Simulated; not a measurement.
# WC, HSE06: a self-consistent calculation at fixed positions

Program: an electronic-structure code (development build), plane waves with its own PAW datasets. The cell is a known structure type with other elements put in, at an estimated volume. It was generated, and needn't be a real material.

## Input

Lengths are in Å, energies in eV and positions fractional. Keys for the starting density, mixing and convergence are left out.

```yaml
crystal:
  lattice:
    - [0.0, 2.23070692, 2.23070692]
    - [2.23070692, 0.0, 2.23070692]
    - [2.23070692, 2.23070692, 0.0]
  atoms:
    - { symbol: W, position: [0.0, 0.0, 0.0], spin: 1.0 }
    - { symbol: C, position: [0.5, 0.5, 0.5], spin: 0.0 }
kpoints:
  mp_grid: { grid: [4, 4, 4], shift: [0, 0, 0] }
magnetization:
  spin_polarized: true
scf:
  occupations: { method: fermi_dirac }
hamiltonian:
  pseudopotentials: { kind: paw }
  xc: hse06
basis:
  ecutwfc: 420
```

## Result

The hybrid ran on the mesh above. Its free energy and density were then corrected to a 7×7×7 mesh, by adding the change that a PBE run showed between the two meshes.

- Free energy: -10635.8900 eV per cell, -5317.9450 eV per atom (its zero depends on the PAW datasets)
- Valence electrons: 18
- k-points at the start of the run: 8
- Spin: collinear, with every site's spin moment under 0.01 μB

Electrons near each atom are the smooth valence density's integral over a sphere (radii in Å: W 1.40, C 1.06). The spheres may overlap, only waves up to 11 Å⁻¹ are summed, and the values aren't ionic charges.

| Atom | Electrons |
|---|---|
| W 1 | 12.60 |
| C 2 | 4.02 |

Long-wave Fourier components of the smooth valence density, as its integral over the cell times exp(-iG·r), in electrons:

| h k l | d, Å | Re | Im |
|---|---|---|---|
| 0 0 1 | 2.576 | 4.00 | 0.00 |
| 0 1 0 | 2.576 | 4.00 | 0.00 |
| 1 0 0 | 2.576 | 4.00 | 0.00 |
| 1 1 1 | 2.576 | 4.00 | 0.00 |
| 0 1 1 | 2.231 | 6.26 | 0.00 |
| 1 0 1 | 2.231 | 6.26 | 0.00 |
| 1 1 0 | 2.231 | 6.26 | 0.00 |
| 0 1 -1 | 1.577 | 2.68 | 0.00 |
| 1 0 -1 | 1.577 | 2.68 | 0.00 |
| 1 1 2 | 1.577 | 2.68 | 0.00 |
| 1 -1 0 | 1.577 | 2.68 | 0.00 |
| 1 2 1 | 1.577 | 2.68 | 0.00 |
| 2 1 1 | 1.577 | 2.68 | 0.00 |
| 0 1 2 | 1.345 | 0.97 | 0.00 |

This state isn't known to be the ground state.
